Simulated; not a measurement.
# H2Hf, r2SCAN: a self-consistent calculation at fixed positions

Program: an electronic-structure code (development build), plane waves with its own PAW datasets. The cell is strained, with displaced atoms. It was generated, and needn't be a real material.

## Input

Lengths are in Å, energies in eV and positions fractional. Keys for the starting density, mixing and convergence are left out.

```yaml
crystal:
  lattice:
    - [-1.713677, 1.759546, 2.128943]
    - [1.762974, -1.692065, 2.114441]
    - [1.740734, 1.719122, -2.075125]
  atoms:
    - { symbol: H, position: [0.717272, 0.162333, 0.427271] }
    - { symbol: H, position: [0.265957, 0.681961, 0.419537] }
    - { symbol: Hf, position: [0.956287, 0.968579, 0.899229] }
kpoints:
  mp_grid: { grid: [7, 7, 7], shift: [0.0, 0.5, 0.0] }
magnetization:
  spin_polarized: false
scf:
  occupations: { method: methfessel_paxton, width: 0.0215 }
  lower_state_search: "off"
hamiltonian:
  pseudopotentials: { kind: paw }
  xc: r2scan
basis:
  ecutwfc: 500
```

## Result

- Free energy: -15766.2482 eV per cell, -5255.4161 eV per atom (its zero depends on the PAW datasets)
- Energy extrapolated to zero smearing: -15766.2482 eV per cell
- Valence electrons: 28
- k-points at the start of the run: 172
- Spin: not polarised

Electrons near each atom are the smooth valence density's integral over a sphere (radii in Å: H 0.66, Hf 1.40). The spheres may overlap, only waves up to 11 Å⁻¹ are summed, and the values aren't ionic charges.

| Atom | Electrons |
|---|---|
| H 1 | 0.78 |
| H 2 | 0.76 |
| Hf 3 | 24.20 |

Long-wave Fourier components of the smooth valence density, as its integral over the cell times exp(-iG·r), in electrons:

| h k l | d, Å | Re | Im |
|---|---|---|---|
| 0 1 0 | 2.731 | 16.0 | 3.21 |
| 1 0 0 | 2.731 | 15.4 | 4.43 |
| 1 0 -1 | 2.671 | 15.2 | -5.68 |
| 0 1 -1 | 2.649 | 14.2 | -6.70 |
| 0 0 1 | 2.486 | 11.1 | 8.42 |
| 1 -1 0 | 2.449 | 13.8 | 1.68 |
| 1 1 -1 | 2.120 | 11.8 | -2.15 |
| 1 -1 -1 | 1.751 | 9.11 | -6.01 |
| 1 -1 1 | 1.738 | 8.42 | 6.53 |
| 1 1 0 | 1.645 | 8.88 | 4.58 |
| 2 0 -1 | 1.608 | 9.52 | -1.01 |
| 0 2 -1 | 1.598 | 9.18 | -1.74 |
| 1 1 -2 | 1.584 | 6.69 | -6.46 |
| 0 1 1 | 1.492 | 5.22 | 5.73 |

This state isn't known to be the ground state.
